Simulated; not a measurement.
# PdSc, a composed functional: a self-consistent calculation at fixed positions

Program: an electronic-structure code (development build), plane waves with its own PAW datasets. The cell is a known structure type with other elements put in, at an estimated volume. It was generated, and needn't be a real material.

## Input

Lengths are in Å, energies in eV and positions fractional. Keys for the starting density, mixing and convergence are left out.

```yaml
crystal:
  lattice:
    - [3.24978195, 0.0, 0.0]
    - [0.0, 3.24978195, 0.0]
    - [0.0, 0.0, 3.24978195]
  atoms:
    - { symbol: Pd, position: [0.0, 0.0, 0.0], spin: 1.0 }
    - { symbol: Sc, position: [0.5, 0.5, 0.5] }
kpoints:
  mp_grid: { grid: [6, 6, 6], shift: [0, 0, 0] }
magnetization:
  spin_polarized: true
scf:
  occupations: { method: fermi_dirac }
hamiltonian:
  pseudopotentials: { kind: paw }
  xc:
    exchange: pbe
    correlation: pbe
    exx: [{ coeff: 0.163, omega: 0.567 }, { coeff: 0.066 }]
basis:
  ecutwfc: 420
```

## Result

- Free energy: -9112.2211 eV per cell, -4556.1106 eV per atom (its zero depends on the PAW datasets)
- Energy extrapolated to zero smearing: -9112.2124 eV per cell
- Valence electrons: 29
- k-points at the start of the run: 20
- Spin: collinear, with every site's spin moment under 0.01 μB

Electrons near each atom are the smooth valence density's integral over a sphere (radii in Å: Pd 1.40, Sc 1.40). The spheres may overlap, only waves up to 11 Å⁻¹ are summed, and the values aren't ionic charges.

| Atom | Electrons |
|---|---|
| Pd 1 | 17.45 |
| Sc 2 | 9.60 |

Long-wave Fourier components of the smooth valence density, as its integral over the cell times exp(-iG·r), in electrons:

| h k l | d, Å | Re | Im |
|---|---|---|---|
| 0 0 1 | 3.250 | 5.72 | 0.00 |
| 0 1 0 | 3.250 | 5.72 | 0.00 |
| 1 0 0 | 3.250 | 5.72 | 0.00 |
| 0 1 1 | 2.298 | 13.7 | 0.00 |
| 0 1 -1 | 2.298 | 13.7 | 0.00 |
| 1 0 1 | 2.298 | 13.7 | 0.00 |
| 1 0 -1 | 2.298 | 13.7 | 0.00 |
| 1 1 0 | 2.298 | 13.7 | 0.00 |
| 1 -1 0 | 2.298 | 13.7 | 0.00 |
| 1 1 1 | 1.876 | 2.87 | 0.00 |
| 1 1 -1 | 1.876 | 2.87 | 0.00 |
| 1 -1 1 | 1.876 | 2.87 | 0.00 |
| 1 -1 -1 | 1.876 | 2.87 | 0.00 |
| 0 0 2 | 1.625 | 7.89 | 0.00 |

This state isn't known to be the ground state.
